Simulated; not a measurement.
# Ni2Ti2O6, LDA +U: a self-consistent calculation at fixed positions

Program: an electronic-structure code (development build), plane waves with its own PAW datasets. The cell is strained, with displaced atoms. It was generated, and needn't be a real material.

## Input

Lengths are in Å, energies in eV and positions fractional. Keys for the starting density, mixing and convergence are left out.

```yaml
crystal:
  lattice:
    - [2.40453, -1.639773, -4.255646]
    - [0.033284, 2.873975, -4.23927]
    - [3.144972, 1.646499, 4.21669]
  atoms:
    - { symbol: Ni, position: [0.369403, 0.342349, 0.081433], spin: 2.0 }
    - { symbol: Ni, position: [0.638474, 0.645496, 0.943622], spin: 2.0 }
    - { symbol: Ti, position: [0.150975, 0.153377, 0.42313], spin: 1.0 }
    - { symbol: Ti, position: [0.845473, 0.852688, 0.567202], spin: 1.0 }
    - { symbol: O, position: [0.555901, 0.946211, 0.758669], spin: 0.0 }
    - { symbol: O, position: [0.287954, 0.556856, 0.767725], spin: 0.0 }
    - { symbol: O, position: [0.940274, 0.265386, 0.771617], spin: 0.0 }
    - { symbol: O, position: [0.467667, 0.039671, 0.262601], spin: 0.0 }
    - { symbol: O, position: [0.742202, 0.435126, 0.236288], spin: 0.0 }
    - { symbol: O, position: [0.044094, 0.764648, 0.24468], spin: 0.0 }
kpoints:
  mp_grid: { grid: [4, 4, 4], shift: [0.0, 0.5, 0.5] }
magnetization:
  spin_polarized: true
  magnetic_field: -38.33
scf:
  occupations: { method: fermi_dirac, width: 0.0112 }
hamiltonian:
  pseudopotentials: { kind: paw }
  xc: lda
  hubbard:
    projectors: all-electron-ortho-atomic
    sites:
      - { species: Ni, l: d, u_eff: 3.15 }
      - { species: Ti, l: d, u_eff: 6.15 }
basis:
  ecutwfc: 420
```

## Result

- Free energy: -19770.6424 eV per cell, -1977.0642 eV per atom (its zero depends on the PAW datasets)
- Energy extrapolated to zero smearing: -19770.6424 eV per cell
- Valence electrons: 96
- k-points at the start of the run: 32
- Spin: collinear
- Total spin moment of the cell: about -4.0 μB

Electrons near each atom are the smooth valence density's integral over a sphere (radii in Å: Ni 1.38, Ti 1.40, O 0.95). The spheres may overlap, only waves up to 11 Å⁻¹ are summed, and the values aren't ionic charges. The spin moments are the program's own, from other spheres that don't overlap.

| Atom | Electrons | Spin moment, μB |
|---|---|---|
| Ni 1 | 17.76 | -1.53 |
| Ni 2 | 18.27 | -1.46 |
| Ti 3 | 11.20 | -0.11 |
| Ti 4 | 11.11 | -0.11 |
| O 5 | 5.68 | -0.07 |
| O 6 | 5.68 | -0.08 |
| O 7 | 5.63 | -0.09 |
| O 8 | 5.76 | -0.05 |
| O 9 | 5.70 | -0.07 |
| O 10 | 5.65 | -0.07 |

Long-wave Fourier components of the smooth valence density, as the integral over the cell of the density times exp(-iG·r), in electrons:

| h k l | d, Å | Re | Im |
|---|---|---|---|
| 0 0 1 | 4.670 | 13.7 | -2.73 |
| 1 0 0 | 4.243 | -11.9 | 1.99 |
| 1 1 -1 | 4.239 | -6.46 | -2.78 |
| 0 1 0 | 4.212 | -7.19 | -0.66 |
| 1 1 0 | 3.780 | -13.8 | -0.24 |
| 1 0 -1 | 3.738 | -14.1 | 0.83 |
| 0 1 -1 | 3.729 | -12.6 | 0.37 |
| 1 0 1 | 2.761 | -31.0 | 1.40 |
| 0 1 1 | 2.747 | -32.0 | -0.44 |
| 1 1 -2 | 2.742 | -33.2 | -2.27 |
| 2 1 -1 | 2.578 | 24.6 | 1.78 |
| 1 2 -1 | 2.561 | 25.9 | 2.77 |
| 1 -1 0 | 2.549 | 25.8 | -0.53 |
| 1 1 1 | 2.384 | 4.84 | -0.55 |

This state isn't known to be the ground state.
